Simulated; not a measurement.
# O4C4H2Li2, r2SCAN: a self-consistent calculation at fixed positions

Program: an electronic-structure code (development build), plane waves with its own PAW datasets. The cell is strained, with displaced atoms. It was generated, and needn't be a real material.

## Input

Lengths are in Å, energies in eV and positions fractional. Keys for the starting density, mixing and convergence are left out.

```yaml
crystal:
  lattice:
    - [3.43439, 0.003013, 0.006107]
    - [0.999587, 4.887726, -0.012399]
    - [0.468123, 1.652451, 7.327749]
  atoms:
    - { symbol: O, position: [0.914848, 0.822124, 0.729636] }
    - { symbol: O, position: [0.061725, 0.186415, 0.274605] }
    - { symbol: O, position: [0.596656, 0.257397, 0.653941] }
    - { symbol: O, position: [0.425098, 0.740223, 0.348579] }
    - { symbol: C, position: [0.782476, 0.044827, 0.750369] }
    - { symbol: C, position: [0.205749, 0.940849, 0.248862] }
    - { symbol: C, position: [0.924201, 0.096412, 0.932948] }
    - { symbol: C, position: [0.077739, 0.898299, 0.070974] }
    - { symbol: H, position: [0.885838, 0.323346, 0.931494] }
    - { symbol: H, position: [0.121394, 0.694155, 0.040544] }
    - { symbol: Li, position: [0.449492, 0.684809, 0.614167] }
    - { symbol: Li, position: [0.570248, 0.313914, 0.392705] }
kpoints:
  mp_grid: { grid: [5, 4, 3], shift: [0.0, 0.5, 0.0] }
magnetization:
  spin_polarized: false
scf:
  occupations: { method: fermi_dirac }
  lower_state_search: "off"
hamiltonian:
  pseudopotentials: { kind: paw }
  xc: r2scan
basis:
  ecutwfc: 500
```

## Result

- Free energy: -3724.9456 eV per cell, -310.4121 eV per atom (its zero depends on the PAW datasets)
- Energy extrapolated to zero smearing: -3724.9456 eV per cell
- Valence electrons: 48
- k-points at the start of the run: 30
- Spin: not polarised

Electrons near each atom are the smooth valence density's integral over a sphere (radii in Å: O 0.95, C 1.06, H 0.66, Li 1.40). The spheres may overlap, only waves up to 11 Å⁻¹ are summed, and the values aren't ionic charges.

| Atom | Electrons |
|---|---|
| O 1 | 6.19 |
| O 2 | 5.97 |
| O 3 | 6.07 |
| O 4 | 6.02 |
| C 5 | 6.20 |
| C 6 | 5.57 |
| C 7 | 4.58 |
| C 8 | 4.71 |
| H 9 | 0.85 |
| H 10 | 0.89 |
| Li 11 | 3.12 |
| Li 12 | 3.31 |

Long-wave Fourier components of the smooth valence density, as its integral over the cell times exp(-iG·r), in electrons:

| h k l | d, Å | Re | Im |
|---|---|---|---|
| 0 0 1 | 7.332 | -3.87 | 0.18 |
| 0 1 0 | 4.770 | 12.3 | 0.17 |
| 0 1 1 | 4.466 | 5.51 | 0.56 |
| 0 0 2 | 3.666 | -12.4 | 0.35 |
| 0 1 -1 | 3.652 | 4.44 | 0.01 |
| 1 0 0 | 3.364 | 3.55 | 1.46 |
| 0 1 2 | 3.270 | -5.57 | -0.13 |
| 1 0 1 | 3.080 | -1.44 | -0.83 |
| 1 1 0 | 3.037 | 14.9 | -0.24 |
| 1 0 -1 | 3.034 | 22.9 | -0.30 |
| 1 1 1 | 2.975 | -16.3 | 0.06 |
| 1 1 -1 | 2.663 | 14.3 | 0.77 |
| 0 1 -2 | 2.643 | -4.75 | 0.11 |
| 1 1 2 | 2.542 | 7.21 | -0.28 |

This state isn't known to be the ground state.
